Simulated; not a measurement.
# Be4C2, r2SCAN: a self-consistent calculation at fixed positions

Program: an electronic-structure code (development build), plane waves with its own PAW datasets. The cell is strained, with displaced atoms. It was generated, and needn't be a real material.

## Input

Lengths are in Å, energies in eV and positions fractional. Keys for the starting density, mixing and convergence are left out.

```yaml
crystal:
  lattice:
    - [-2.090466, -0.042535, 2.185228]
    - [2.056338, -0.073748, 2.151099]
    - [-0.031213, 4.118505, -0.116283]
  atoms:
    - { symbol: Be, position: [0.981618, 0.45295, 0.239479] }
    - { symbol: Be, position: [0.391837, 0.071329, 0.748684] }
    - { symbol: Be, position: [0.001704, 0.529065, 0.777938] }
    - { symbol: Be, position: [0.493268, 0.96097, 0.261473] }
    - { symbol: C, position: [0.979221, 0.906014, 0.06464] }
    - { symbol: C, position: [0.569978, 0.450204, 0.516551] }
kpoints:
  mp_grid: { grid: [6, 6, 5], shift: [0.0, 0.0, 0.5] }
magnetization:
  spin_polarized: false
scf:
  occupations: { method: fermi_dirac, width: 0.1241 }
  lower_state_search: "off"
hamiltonian:
  pseudopotentials: { kind: paw }
  xc: r2scan
basis:
  ecutwfc: 500
```

## Result

- Free energy: -874.9655 eV per cell, -145.8276 eV per atom (its zero depends on the PAW datasets)
- Energy extrapolated to zero smearing: -874.9652 eV per cell
- Valence electrons: 16
- k-points at the start of the run: 92
- Spin: not polarised

Electrons near each atom are the smooth valence density's integral over a sphere (radii in Å: Be 1.31, C 1.06). The spheres may overlap, only waves up to 11 Å⁻¹ are summed, and the values aren't ionic charges.

| Atom | Electrons |
|---|---|
| Be 1 | 4.06 |
| Be 2 | 3.19 |
| Be 3 | 3.75 |
| Be 4 | 3.84 |
| C 5 | 4.48 |
| C 6 | 4.33 |

Long-wave Fourier components of the smooth valence density, as the integral over the cell of the density times exp(-iG·r), in electrons:

| h k l | d, Å | Re | Im |
|---|---|---|---|
| 0 0 1 | 4.114 | -0.08 | -0.97 |
| 1 0 0 | 3.020 | 0.41 | 1.11 |
| 0 1 0 | 2.970 | -0.36 | 0.48 |
| 1 0 -1 | 2.466 | 3.56 | 0.26 |
| 0 1 -1 | 2.466 | 2.71 | 2.71 |
| 1 0 1 | 2.404 | 3.88 | -1.47 |
| 0 1 1 | 2.354 | 3.58 | 0.71 |
| 1 1 0 | 2.165 | 1.98 | 0.77 |
| 1 -1 0 | 2.073 | 1.76 | -1.83 |
| 0 0 2 | 2.057 | 1.74 | -1.34 |
| 1 1 -1 | 1.961 | -0.63 | 1.17 |
| 1 1 1 | 1.874 | -0.06 | 0.66 |
| 1 -1 1 | 1.863 | 0.08 | 0.04 |
| 1 -1 -1 | 1.840 | 0.18 | 0.52 |

This state isn't known to be the ground state.
